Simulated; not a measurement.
# Se8Sm6, PBE: a self-consistent calculation at fixed positions

Program: an electronic-structure code (development build), plane waves with its own PAW datasets. The cell is a known structure type with other elements put in, then strained and with its atoms displaced. It was generated, and needn't be a real material.

## Input

Lengths are in Å, energies in eV and positions fractional. Keys for the starting density, mixing and convergence are left out.

```yaml
crystal:
  lattice:
    - [-4.231943, 4.324406, 4.3294]
    - [4.301523, -4.30406, 4.378634]
    - [4.102062, 4.174179, -4.309054]
  atoms:
    - { symbol: Se, position: [0.112421, 0.110302, 0.122657] }
    - { symbol: Se, position: [0.831671, 0.496948, 0.995884] }
    - { symbol: Se, position: [0.503119, 0.975734, 0.34754] }
    - { symbol: Se, position: [0.981881, 0.853904, 0.471393] }
    - { symbol: Se, position: [0.335675, 0.488845, 0.985663] }
    - { symbol: Se, position: [0.622964, 0.610759, 0.604607] }
    - { symbol: Se, position: [0.019256, 0.356545, 0.505223] }
    - { symbol: Se, position: [0.508338, 0.011531, 0.856582] }
    - { symbol: Sm, position: [0.268028, 0.636051, 0.364726] }
    - { symbol: Sm, position: [0.375261, 0.240949, 0.608] }
    - { symbol: Sm, position: [0.729888, 0.837374, 0.097786] }
    - { symbol: Sm, position: [0.137295, 0.773446, 0.878505] }
    - { symbol: Sm, position: [0.63466, 0.383444, 0.245469] }
    - { symbol: Sm, position: [0.855671, 0.112862, 0.736954] }
kpoints:
  mp_grid: { grid: [3, 3, 3], shift: [0.0, 0.0, 0.0] }
magnetization:
  spin_polarized: false
scf:
  occupations: { method: fermi_dirac }
  lower_state_search: "off"
hamiltonian:
  pseudopotentials: { kind: paw }
  xc: pbe
basis:
  ecutwfc: 420
```

## Result

- Free energy: -93217.8986 eV per cell, -6658.4213 eV per atom (its zero depends on the PAW datasets)
- Energy extrapolated to zero smearing: -93215.6273 eV per cell
- Valence electrons: 224
- k-points at the start of the run: 14
- Spin: not polarised

Electrons near each atom are the smooth valence density's integral over a sphere (radii in Å: Se 1.40, Sm 1.40). The spheres may overlap, only waves up to 11 Å⁻¹ are summed, and the values aren't ionic charges.

| Atom | Electrons |
|---|---|
| Se 1 | 15.23 |
| Se 2 | 15.22 |
| Se 3 | 15.29 |
| Se 4 | 15.21 |
| Se 5 | 15.20 |
| Se 6 | 15.27 |
| Se 7 | 15.11 |
| Se 8 | 15.22 |
| Sm 9 | 13.82 |
| Sm 10 | 13.78 |
| Sm 11 | 13.83 |
| Sm 12 | 13.80 |
| Sm 13 | 13.82 |
| Sm 14 | 13.80 |

Long-wave Fourier components of the smooth valence density, as the integral over the cell of the density times exp(-iG·r), in electrons:

| h k l | d, Å | Re | Im |
|---|---|---|---|
| 1 0 0 | 6.096 | -4.44 | 2.78 |
| 0 1 0 | 6.095 | 0.80 | 3.76 |
| 1 -1 0 | 6.067 | 4.43 | 0.35 |
| 0 1 -1 | 6.065 | -5.96 | -0.08 |
| 1 0 -1 | 5.996 | 0.80 | 1.80 |
| 0 0 1 | 5.883 | 0.38 | -2.31 |
| 1 1 -1 | 4.354 | 7.83 | 0.47 |
| 1 -1 1 | 4.248 | -3.02 | -6.26 |
| 1 -1 -1 | 4.200 | -0.62 | -1.43 |
| 0 2 -1 | 3.551 | 7.26 | 1.81 |
| 1 1 0 | 3.525 | -3.22 | 0.58 |
| 2 0 -1 | 3.523 | -16.2 | -4.68 |
| 1 -2 1 | 3.516 | 11.0 | -12.5 |
| 2 -1 0 | 3.509 | 20.5 | 6.09 |

This state isn't known to be the ground state. Spin polarisation was switched off, and a magnetic state may lie much lower.
